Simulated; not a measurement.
# As5V8, r2SCAN: a self-consistent calculation at fixed positions

Program: an electronic-structure code (development build), plane waves with its own PAW datasets. The cell is a crystal's, with a point defect. It was generated, and needn't be a real material.

## Input

Lengths are in Å, energies in eV and positions fractional. Keys for the starting density, mixing and convergence are left out.

```yaml
crystal:
  lattice:
    - [-0.003295, 3.361996, 0.006794]
    - [6.795893, -1.687662, -0.001561]
    - [1.666109, -0.019807, -9.004109]
  atoms:
    - { symbol: As, position: [0.118558, 0.177469, 0.736244] }
    - { symbol: As, position: [0.888979, 0.892222, 0.246038] }
    - { symbol: V, position: [0.961309, 0.978838, 0.995869] }
    - { symbol: As, position: [0.844728, 0.660318, 0.657779] }
    - { symbol: As, position: [0.193458, 0.348073, 0.349083] }
    - { symbol: V, position: [0.022252, 0.005883, 0.513043] }
    - { symbol: V, position: [0.460045, 0.867089, 0.724375] }
    - { symbol: V, position: [0.516762, 0.128193, 0.285346] }
    - { symbol: V, position: [0.256453, 0.439828, 0.832732] }
    - { symbol: V, position: [0.793522, 0.539828, 0.175389] }
    - { symbol: As, position: [0.374989, 0.713633, 0.980408] }
    - { symbol: V, position: [0.659917, 0.302308, 0.551856] }
    - { symbol: V, position: [0.237177, 0.649207, 0.469337] }
kpoints:
  mp_grid: { grid: [6, 3, 2], shift: [0.0, 0.0, 0.0] }
magnetization:
  spin_polarized: false
scf:
  occupations: { method: fermi_dirac }
  lower_state_search: "off"
hamiltonian:
  pseudopotentials: { kind: paw }
  xc: r2scan
basis:
  ecutwfc: 500
```

## Result

- Free energy: -47660.2193 eV per cell, -3666.1707 eV per atom (its zero depends on the PAW datasets)
- Energy extrapolated to zero smearing: -47659.9802 eV per cell
- Valence electrons: 179
- k-points at the start of the run: 20
- Spin: not polarised

Electrons near each atom are the smooth valence density's integral over a sphere (radii in Å: As 1.40, V 1.40). The spheres may overlap, only waves up to 11 Å⁻¹ are summed, and the values aren't ionic charges.

| Atom | Electrons |
|---|---|
| As 1 | 14.80 |
| As 2 | 14.56 |
| V 3 | 12.25 |
| As 4 | 14.88 |
| As 5 | 14.82 |
| V 6 | 12.54 |
| V 7 | 12.60 |
| V 8 | 12.59 |
| V 9 | 12.32 |
| V 10 | 12.11 |
| As 11 | 14.53 |
| V 12 | 12.51 |
| V 13 | 12.32 |

Long-wave Fourier components of the smooth valence density, as its integral over the cell times exp(-iG·r), in electrons:

| h k l | d, Å | Re | Im |
|---|---|---|---|
| 0 0 1 | 9.005 | -19.5 | 4.80 |
| 0 1 0 | 6.681 | 4.80 | 8.28 |
| 0 1 1 | 5.903 | -2.67 | 14.3 |
| 0 1 -1 | 4.952 | 6.22 | 19.0 |
| 0 0 2 | 4.502 | -13.4 | -1.19 |
| 0 1 2 | 4.094 | 13.1 | 10.7 |
| 0 1 -2 | 3.454 | -17.2 | 16.3 |
| 0 2 0 | 3.341 | -1.36 | -1.84 |
| 0 2 1 | 3.336 | 17.4 | -10.1 |
| 1 -1 0 | 3.261 | 18.8 | 8.26 |
| 1 0 0 | 3.259 | 15.9 | -11.1 |
| 1 -1 -1 | 3.115 | 16.2 | 12.4 |
| 1 0 1 | 3.105 | 7.93 | -3.28 |
| 1 0 -1 | 3.026 | -18.4 | 1.17 |

This state isn't known to be the ground state.
